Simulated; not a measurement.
# N2Br2H8, a composed functional: a self-consistent calculation at fixed positions

Program: an electronic-structure code (development build), plane waves with its own PAW datasets. The cell is a known structure type with other elements put in, at an estimated volume, with no exact symmetry. It was generated, and needn't be a real material.

## Input

Lengths are in Å, energies in eV and positions fractional. Keys for the starting density, mixing and convergence are left out.

```yaml
crystal:
  lattice:
    - [5.92400491, 6.224e-05, 0.00012347]
    - [6.224e-05, 5.92437633, -0.00063341]
    - [8.834e-05, -0.00044971, 4.20634009]
  atoms:
    - { symbol: "N", position: [0.993962, 0.983928, 0.999556] }
    - { symbol: "N", position: [0.500919, 0.499627, 0.965323] }
    - { symbol: Br, position: [0.017129, 0.504814, 0.478035] }
    - { symbol: Br, position: [0.503113, 0.008159, 0.535495] }
    - { symbol: H, position: [0.000523, 0.152252, 0.177295] }
    - { symbol: H, position: [0.340904, 0.513317, 0.118972] }
    - { symbol: H, position: [0.019924, 0.84401, 0.174555] }
    - { symbol: H, position: [0.656976, 0.503888, 0.149663] }
    - { symbol: H, position: [0.493221, 0.360953, 0.853107] }
    - { symbol: H, position: [0.847934, 0.992373, 0.877018] }
    - { symbol: H, position: [0.48917, 0.629301, 0.890473] }
    - { symbol: H, position: [0.154708, 0.992259, 0.842884] }
kpoints:
  mp_grid: { grid: [3, 3, 4], shift: [0.0, 0.0, 0.0] }
magnetization:
  spin_polarized: false
scf:
  occupations: { method: fermi_dirac, width: 0.1237 }
  lower_state_search: "off"
hamiltonian:
  pseudopotentials: { kind: paw }
  xc: { exchange: { b88: 0.11, slater: 0.89 }, correlation: pbesol }
basis:
  ecutwfc: 420
```

## Result

- Free energy: -6219.0019 eV per cell, -518.2502 eV per atom (its zero depends on the PAW datasets)
- Energy extrapolated to zero smearing: -6219.0019 eV per cell
- Valence electrons: 32
- k-points at the start of the run: 19
- Spin: not polarised

Electrons near each atom are the smooth valence density's integral over a sphere (radii in Å: N 1.02, Br 1.40, H 0.66). The spheres may overlap, only waves up to 11 Å⁻¹ are summed, and the values aren't ionic charges.

| Atom | Electrons |
|---|---|
| N 1 | 5.29 |
| N 2 | 5.65 |
| Br 3 | 5.99 |
| Br 4 | 6.01 |
| H 5 | 0.60 |
| H 6 | 0.71 |
| H 7 | 0.75 |
| H 8 | 0.63 |
| H 9 | 1.06 |
| H 10 | 0.94 |
| H 11 | 1.37 |
| H 12 | 0.69 |

Long-wave Fourier components of the smooth valence density, as its integral over the cell times exp(-iG·r), in electrons:

| h k l | d, Å | Re | Im |
|---|---|---|---|
| 0 1 0 | 5.924 | -0.14 | 0.46 |
| 1 0 0 | 5.924 | -0.05 | -0.51 |
| 0 0 1 | 4.206 | 2.47 | 1.10 |
| 1 1 0 | 4.189 | 2.41 | 1.54 |
| 1 -1 0 | 4.189 | 2.23 | -0.10 |
| 0 1 -1 | 3.430 | -0.32 | -0.47 |
| 1 0 1 | 3.430 | -0.21 | -2.58 |
| 1 0 -1 | 3.430 | -0.23 | 3.37 |
| 0 1 1 | 3.429 | -0.06 | 1.65 |
| 1 -1 1 | 2.968 | 13.8 | 0.42 |
| 1 1 -1 | 2.968 | 13.8 | -0.51 |
| 1 1 1 | 2.968 | 13.6 | 0.47 |
| 1 -1 -1 | 2.968 | 13.6 | -0.76 |
| 0 2 0 | 2.962 | 13.8 | 0.20 |

This state isn't known to be the ground state.
